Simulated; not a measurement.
# Ge8Li3BeCa4, a composed functional: a self-consistent calculation at fixed positions

Program: an electronic-structure code (development build), plane waves with its own PAW datasets. The cell is a crystal's, with a point defect. It was generated, and needn't be a real material.

## Input

Lengths are in Å, energies in eV and positions fractional. Keys for the starting density, mixing and convergence are left out.

```yaml
crystal:
  lattice:
    - [7.908259, -0.075011, 0.090714]
    - [-0.03653, 3.835972, 0.074778]
    - [0.121064, 0.204926, 10.777727]
  atoms:
    - { symbol: Ge, position: [0.656458, 0.24321, 0.679925] }
    - { symbol: Ge, position: [0.846766, 0.757057, 0.18879] }
    - { symbol: Ge, position: [0.173638, 0.261675, 0.823303] }
    - { symbol: Ge, position: [0.329222, 0.792839, 0.343727] }
    - { symbol: Li, position: [0.986455, 0.252885, 0.618401] }
    - { symbol: Be, position: [0.49045, 0.759016, 0.115229] }
    - { symbol: Li, position: [0.502973, 0.215098, 0.868815] }
    - { symbol: Li, position: [0.004308, 0.788756, 0.376383] }
    - { symbol: Ge, position: [0.197028, 0.226976, 0.434418] }
    - { symbol: Ge, position: [0.269673, 0.790223, 0.941937] }
    - { symbol: Ge, position: [0.708836, 0.250412, 0.046741] }
    - { symbol: Ge, position: [0.767163, 0.649284, 0.548749] }
    - { symbol: Ca, position: [0.145128, 0.244255, 0.135684] }
    - { symbol: Ca, position: [0.361357, 0.774992, 0.636183] }
    - { symbol: Ca, position: [0.657077, 0.26937, 0.376358] }
    - { symbol: Ca, position: [0.846733, 0.759789, 0.878957] }
kpoints:
  mp_grid: { grid: [3, 5, 2], shift: [0.0, 0.0, 0.5] }
magnetization:
  spin_polarized: false
scf:
  occupations: { method: gaussian, width: 0.0279 }
  lower_state_search: "off"
hamiltonian:
  pseudopotentials: { kind: paw }
  xc:
    exchange: { pbe: { weight: 1.0, kappa: 0.774, mu: 0.2368 } }
    correlation: pbesol
basis:
  ecutwfc: 420
```

## Result

- Free energy: -42479.8602 eV per cell, -2654.9913 eV per atom (its zero depends on the PAW datasets)
- Energy extrapolated to zero smearing: -42479.8586 eV per cell
- Valence electrons: 163
- k-points at the start of the run: 15
- Spin: not polarised

Electrons near each atom are the smooth valence density's integral over a sphere (radii in Å: Ge 1.40, Li 1.40, Be 1.31, Ca 1.40). The spheres may overlap, only waves up to 11 Å⁻¹ are summed, and the values aren't ionic charges.

| Atom | Electrons |
|---|---|
| Ge 1 | 13.16 |
| Ge 2 | 12.93 |
| Ge 3 | 13.10 |
| Ge 4 | 13.14 |
| Li 5 | 2.86 |
| Be 6 | 1.39 |
| Li 7 | 3.01 |
| Li 8 | 3.05 |
| Ge 9 | 13.20 |
| Ge 10 | 13.12 |
| Ge 11 | 12.96 |
| Ge 12 | 13.18 |
| Ca 13 | 8.46 |
| Ca 14 | 8.50 |
| Ca 15 | 8.57 |
| Ca 16 | 8.47 |

Long-wave Fourier components of the smooth valence density, as its integral over the cell times exp(-iG·r), in electrons:

| h k l | d, Å | Re | Im |
|---|---|---|---|
| 0 0 1 | 10.770 | -2.62 | 0.86 |
| 1 0 0 | 7.906 | 1.68 | -0.12 |
| 1 0 1 | 6.445 | 9.32 | -6.91 |
| 1 0 -1 | 6.303 | 9.14 | 5.29 |
| 0 0 2 | 5.385 | 7.59 | 7.71 |
| 1 0 2 | 4.499 | 35.9 | 3.36 |
| 1 0 -2 | 4.403 | -38.1 | 0.42 |
| 2 0 0 | 3.953 | -61.1 | -6.38 |
| 0 1 0 | 3.833 | 2.79 | -4.09 |
| 2 0 1 | 3.739 | 8.43 | 0.35 |
| 2 0 -1 | 3.683 | -10.8 | 0.80 |
| 0 1 1 | 3.656 | 16.2 | -4.22 |
| 0 0 3 | 3.590 | 3.19 | -1.85 |
| 0 1 -1 | 3.568 | -5.16 | 2.39 |

This state isn't known to be the ground state.
